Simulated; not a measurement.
# TlSn2F6Bi, r2SCAN: a self-consistent calculation at fixed positions

Program: an electronic-structure code (development build), plane waves with its own PAW datasets. The cell is a known structure type with other elements put in, then strained and with its atoms displaced. It was generated, and needn't be a real material.

## Input

Lengths are in Å, energies in eV and positions fractional. Keys for the starting density, mixing and convergence are left out.

```yaml
crystal:
  lattice:
    - [-0.035787, 4.641051, 4.628104]
    - [4.625302, 0.050405, 4.541913]
    - [4.732872, 4.66243, -0.057166]
  atoms:
    - { symbol: Tl, position: [0.522564, 0.483956, 0.498019] }
    - { symbol: Sn, position: [0.228868, 0.228898, 0.272113] }
    - { symbol: Sn, position: [0.75886, 0.777374, 0.715224] }
    - { symbol: F, position: [0.792658, 0.246691, 0.224654] }
    - { symbol: F, position: [0.199206, 0.744153, 0.32517] }
    - { symbol: F, position: [0.206519, 0.722474, 0.800615] }
    - { symbol: F, position: [0.781875, 0.227782, 0.759202] }
    - { symbol: F, position: [0.294869, 0.213708, 0.750308] }
    - { symbol: F, position: [0.735079, 0.754188, 0.296063] }
    - { symbol: Bi, position: [0.992315, 0.005705, 0.98413] }
kpoints:
  mp_grid: { grid: [4, 4, 4], shift: [0.0, 0.0, 0.5] }
magnetization:
  spin_polarized: false
scf:
  occupations: { method: fermi_dirac, width: 0.0766 }
  lower_state_search: "off"
hamiltonian:
  pseudopotentials: { kind: paw }
  xc: r2scan
basis:
  ecutwfc: 500
```

## Result

- Free energy: -40802.4176 eV per cell, -4080.2418 eV per atom (its zero depends on the PAW datasets)
- Energy extrapolated to zero smearing: -40802.3547 eV per cell
- Valence electrons: 98
- k-points at the start of the run: 32
- Spin: not polarised

Electrons near each atom are the smooth valence density's integral over a sphere (radii in Å: Tl 1.40, Sn 1.40, F 0.96, Bi 1.40). The spheres may overlap, only waves up to 11 Å⁻¹ are summed, and the values aren't ionic charges.

| Atom | Electrons |
|---|---|
| Tl 1 | 11.23 |
| Sn 2 | 11.83 |
| Sn 3 | 11.81 |
| F 4 | 6.70 |
| F 5 | 6.67 |
| F 6 | 6.70 |
| F 7 | 6.76 |
| F 8 | 6.69 |
| F 9 | 6.69 |
| Bi 10 | 12.68 |

Long-wave Fourier components of the smooth valence density, as its integral over the cell times exp(-iG·r), in electrons:

| h k l | d, Å | Re | Im |
|---|---|---|---|
| 0 0 1 | 5.434 | -4.15 | 1.57 |
| 1 0 0 | 5.402 | 7.95 | 2.47 |
| 1 1 1 | 5.347 | -0.63 | 1.30 |
| 0 1 0 | 5.270 | 6.04 | -1.38 |
| 0 1 1 | 4.695 | 11.1 | -1.60 |
| 1 0 1 | 4.626 | 11.9 | -2.76 |
| 1 1 0 | 4.612 | 11.6 | 2.31 |
| 1 0 -1 | 3.342 | 21.8 | 0.28 |
| 1 1 2 | 3.321 | 22.1 | 5.05 |
| 2 1 1 | 3.277 | 21.3 | 5.18 |
| 1 -1 0 | 3.270 | 21.6 | -0.93 |
| 0 1 -1 | 3.255 | 21.0 | -6.19 |
| 1 2 1 | 3.240 | 21.6 | 0.62 |
| 0 1 2 | 2.858 | -8.86 | 3.52 |

This state isn't known to be the ground state.
